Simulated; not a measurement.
# K4Ti2F12, PBE: a self-consistent calculation at fixed positions

Program: an electronic-structure code (development build), plane waves with its own PAW datasets. The cell is a slab in vacuum. It was generated, and needn't be a real material.

## Input

Lengths are in Å, energies in eV and positions fractional. Keys for the starting density, mixing and convergence are left out.

```yaml
crystal:
  lattice:
    - [5.907523, 0.0, 0.0]
    - [2.969212, 7.035577, 0.0]
    - [0.0, 0.0, 20.85036339]
  atoms:
    - { symbol: K, position: [0.855395, 0.315716, 0.45624704] }
    - { symbol: K, position: [0.077858, 0.851909, 0.62664027] }
    - { symbol: K, position: [0.502156, 0.967725, 0.46679562] }
    - { symbol: K, position: [0.763873, 0.491683, 0.63689853] }
    - { symbol: Ti, position: [0.176721, 0.640519, 0.462375] }
    - { symbol: Ti, position: [0.41259, 0.180126, 0.62854827] }
    - { symbol: F, position: [0.04941, 0.912564, 0.47860496] }
    - { symbol: F, position: [0.280886, 0.448104, 0.64420911] }
    - { symbol: F, position: [0.397536, 0.662694, 0.39716307] }
    - { symbol: F, position: [0.631766, 0.195028, 0.56780047] }
    - { symbol: F, position: [0.950804, 0.6569, 0.40026345] }
    - { symbol: F, position: [0.178597, 0.203732, 0.56551336] }
    - { symbol: F, position: [0.715227, 0.098466, 0.35847487] }
    - { symbol: F, position: [0.965622, 0.614769, 0.52745908] }
    - { symbol: F, position: [0.317612, 0.372939, 0.44694589] }
    - { symbol: F, position: [0.550248, 0.903106, 0.61254738] }
    - { symbol: F, position: [0.188674, 0.094115, 0.35579089] }
    - { symbol: F, position: [0.416983, 0.608773, 0.52401954] }
kpoints:
  mp_grid: { grid: [4, 3, 1], shift: [0.0, 0.5, 0.0] }
magnetization:
  spin_polarized: false
scf:
  occupations: { method: fermi_dirac }
hamiltonian:
  pseudopotentials: { kind: paw }
  xc: pbe
basis:
  ecutwfc: 420
```

## Result

- Free energy: -20863.8078 eV per cell, -1159.1004 eV per atom (its zero depends on the PAW datasets)
- Energy extrapolated to zero smearing: -20863.5516 eV per cell
- Valence electrons: 144
- k-points at the start of the run: 7
- Spin: not polarised

Electrons near each atom are the smooth valence density's integral over a sphere (radii in Å: K 1.40, Ti 1.40, F 0.96). The spheres may overlap, only waves up to 11 Å⁻¹ are summed, and the values aren't ionic charges.

| Atom | Electrons |
|---|---|
| K 1 | 7.79 |
| K 2 | 7.78 |
| K 3 | 7.79 |
| K 4 | 7.78 |
| Ti 5 | 12.21 |
| Ti 6 | 11.62 |
| F 7 | 6.70 |
| F 8 | 6.69 |
| F 9 | 6.65 |
| F 10 | 6.68 |
| F 11 | 6.68 |
| F 12 | 6.68 |
| F 13 | 6.40 |
| F 14 | 6.72 |
| F 15 | 6.69 |
| F 16 | 6.68 |
| F 17 | 6.40 |
| F 18 | 6.73 |

Long-wave Fourier components of the smooth valence density, as its integral over the cell times exp(-iG·r), in electrons:

| h k l | d, Å | Re | Im |
|---|---|---|---|
| 0 0 1 | 20.850 | -118 | 9.43 |
| 0 0 2 | 10.425 | 57.8 | -10.0 |
| 0 1 0 | 7.036 | -2.88 | -1.04 |
| 0 0 3 | 6.950 | 0.80 | 0.25 |
| 0 1 1 | 6.666 | 10.2 | -5.50 |
| 0 1 -1 | 6.666 | -1.13 | 1.49 |
| 0 1 2 | 5.832 | -18.4 | 8.78 |
| 0 1 -2 | 5.832 | 2.25 | 7.80 |
| 1 1 0 | 5.451 | -3.71 | 19.8 |
| 1 0 0 | 5.443 | -2.78 | -21.4 |
| 1 1 1 | 5.274 | -1.07 | -26.0 |
| 1 1 -1 | 5.274 | 4.41 | -7.78 |
| 1 0 1 | 5.266 | 2.08 | 9.72 |
| 1 0 -1 | 5.266 | -0.69 | 26.9 |

This state isn't known to be the ground state.
